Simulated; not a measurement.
# Cd2Tl4Zr2S8, revPBE: a self-consistent calculation at fixed positions

Program: an electronic-structure code (development build), plane waves with its own PAW datasets. The cell is a known structure type with other elements put in, at an estimated volume. It was generated, and needn't be a real material.

## Input

Lengths are in Å, energies in eV and positions fractional. Keys for the starting density, mixing and convergence are left out.

```yaml
crystal:
  lattice:
    - [0.0, 8.170766, 0.0]
    - [7.686827, -4.085383, 0.0]
    - [2.196746, 0.0, -6.34632]
  atoms:
    - { symbol: Cd, position: [0.62385, 0.0, 0.75] }
    - { symbol: Cd, position: [0.37615, 0.0, 0.25] }
    - { symbol: Tl, position: [0.62381, 0.4984, 0.76771] }
    - { symbol: Tl, position: [0.12541, 0.5016, 0.73229] }
    - { symbol: Tl, position: [0.37619, 0.5016, 0.23229] }
    - { symbol: Tl, position: [0.87459, 0.4984, 0.26771] }
    - { symbol: Zr, position: [0.1226, 0.0, 0.75] }
    - { symbol: Zr, position: [0.8774, 0.0, 0.25] }
    - { symbol: S, position: [0.2008, 0.1932, 0.9984] }
    - { symbol: S, position: [0.0076, 0.8068, 0.5016] }
    - { symbol: S, position: [0.7992, 0.8068, 0.0016] }
    - { symbol: S, position: [0.9924, 0.1932, 0.4984] }
    - { symbol: S, position: [0.4457, 0.2132, 0.5359] }
    - { symbol: S, position: [0.2325, 0.7868, 0.9641] }
    - { symbol: S, position: [0.5543, 0.7868, 0.4641] }
    - { symbol: S, position: [0.7675, 0.2132, 0.0359] }
kpoints:
  mp_grid: { grid: [3, 3, 3], shift: [0.0, 0.0, 0.5] }
magnetization:
  spin_polarized: false
scf:
  occupations: { method: fermi_dirac }
  lower_state_search: "off"
hamiltonian:
  pseudopotentials: { kind: paw }
  xc: revpbe
basis:
  ecutwfc: 420
```

## Result

- Free energy: -77967.0118 eV per cell, -4872.9382 eV per atom (its zero depends on the PAW datasets)
- Energy extrapolated to zero smearing: -77967.0076 eV per cell
- Valence electrons: 164
- k-points at the start of the run: 10
- Spin: not polarised

Electrons near each atom are the smooth valence density's integral over a sphere (radii in Å: Cd 1.40, Tl 1.40, Zr 1.40, S 1.32). The spheres may overlap, only waves up to 11 Å⁻¹ are summed, and the values aren't ionic charges.

| Atom | Electrons |
|---|---|
| Cd 1 | 18.44 |
| Cd 2 | 18.44 |
| Tl 3 | 11.17 |
| Tl 4 | 11.17 |
| Tl 5 | 11.17 |
| Tl 6 | 11.17 |
| Zr 7 | 9.97 |
| Zr 8 | 9.97 |
| S 9 | 5.37 |
| S 10 | 5.37 |
| S 11 | 5.37 |
| S 12 | 5.37 |
| S 13 | 5.30 |
| S 14 | 5.30 |
| S 15 | 5.30 |
| S 16 | 5.30 |

Long-wave Fourier components of the smooth valence density, as its integral over the cell times exp(-iG·r), in electrons:

| h k l | d, Å | Re | Im |
|---|---|---|---|
| 0 1 0 | 7.264 | 24.0 | 0.00 |
| 1 0 0 | 7.122 | -6.67 | 0.00 |
| 1 -1 0 | 7.122 | -6.67 | 0.00 |
| 1 0 1 | 5.167 | -8.59 | 0.00 |
| 1 -1 -1 | 5.167 | 8.59 | 0.00 |
| 1 0 -1 | 4.401 | 8.49 | 0.00 |
| 1 -1 1 | 4.401 | -8.49 | 0.00 |
| 1 1 0 | 4.166 | -10.5 | 0.00 |
| 1 -2 0 | 4.166 | -10.5 | 0.00 |
| 2 -1 0 | 4.085 | -2.08 | 0.00 |
| 1 1 1 | 4.043 | -7.65 | 0.00 |
| 1 -2 -1 | 4.043 | 7.65 | 0.00 |
| 0 2 0 | 3.632 | 53.8 | 0.00 |
| 2 0 0 | 3.561 | 0.84 | 0.00 |

This state isn't known to be the ground state.
